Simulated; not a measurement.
# K4Ge2As4, a composed functional: a self-consistent calculation at fixed positions

Program: an electronic-structure code (development build), plane waves with its own PAW datasets. The cell is strained, with displaced atoms. It was generated, and needn't be a real material.

## Input

Lengths are in Å, energies in eV and positions fractional. Keys for the starting density, mixing and convergence are left out.

```yaml
crystal:
  lattice:
    - [-0.131465, 0.041104, 6.31326]
    - [6.481431, -3.509195, 3.001139]
    - [6.545735, 3.382173, -3.268004]
  atoms:
    - { symbol: K, position: [0.343267, 0.018936, 0.699656] }
    - { symbol: K, position: [0.667729, 0.98349, 0.318703] }
    - { symbol: K, position: [0.160382, 0.686849, 0.021413] }
    - { symbol: K, position: [0.832916, 0.302502, 0.974689] }
    - { symbol: Ge, position: [0.245615, 0.514217, 0.493794] }
    - { symbol: Ge, position: [0.75181, 0.487646, 0.498849] }
    - { symbol: As, position: [0.340503, 0.77208, 0.43851] }
    - { symbol: As, position: [0.689812, 0.214605, 0.577545] }
    - { symbol: As, position: [0.180632, 0.433199, 0.780592] }
    - { symbol: As, position: [0.837677, 0.558502, 0.235549] }
kpoints:
  mp_grid: { grid: [4, 3, 3], shift: [0.5, 0.5, 0.0] }
magnetization:
  spin_polarized: false
scf:
  occupations: { method: fermi_dirac }
  lower_state_search: "off"
hamiltonian:
  pseudopotentials: { kind: paw }
  xc: { exchange: pbe, correlation: lyp }
basis:
  ecutwfc: 420
```

## Result

- Free energy: -34173.9261 eV per cell, -3417.3926 eV per atom (its zero depends on the PAW datasets)
- Energy extrapolated to zero smearing: -34173.9241 eV per cell
- Valence electrons: 124
- k-points at the start of the run: 18
- Spin: not polarised

Electrons near each atom are the smooth valence density's integral over a sphere (radii in Å: K 1.40, Ge 1.40, As 1.40). The spheres may overlap, only waves up to 11 Å⁻¹ are summed, and the values aren't ionic charges.

| Atom | Electrons |
|---|---|
| K 1 | 7.83 |
| K 2 | 7.84 |
| K 3 | 7.86 |
| K 4 | 7.85 |
| Ge 5 | 13.26 |
| Ge 6 | 13.29 |
| As 7 | 14.24 |
| As 8 | 14.24 |
| As 9 | 14.17 |
| As 10 | 14.25 |

Long-wave Fourier components of the smooth valence density, as its integral over the cell times exp(-iG·r), in electrons:

| h k l | d, Å | Re | Im |
|---|---|---|---|
| 0 1 1 | 6.508 | 31.9 | 0.29 |
| 0 1 0 | 6.167 | -35.6 | -0.62 |
| 0 0 1 | 6.070 | -36.3 | 0.99 |
| 1 0 -1 | 5.771 | -0.03 | -0.93 |
| 1 1 0 | 5.588 | 2.07 | 0.40 |
| 1 0 0 | 4.694 | 0.80 | 0.80 |
| 1 1 -1 | 4.637 | -0.66 | 0.48 |
| 1 -1 -1 | 3.888 | 22.2 | -2.27 |
| 1 0 -2 | 3.808 | -18.7 | 0.10 |
| 1 2 0 | 3.746 | 16.4 | -0.90 |
| 1 1 1 | 3.731 | -20.3 | 3.12 |
| 0 2 1 | 3.710 | -23.5 | -0.15 |
| 0 1 2 | 3.647 | -23.1 | -0.61 |
| 1 -1 -2 | 3.646 | -1.52 | 1.87 |

This state isn't known to be the ground state.
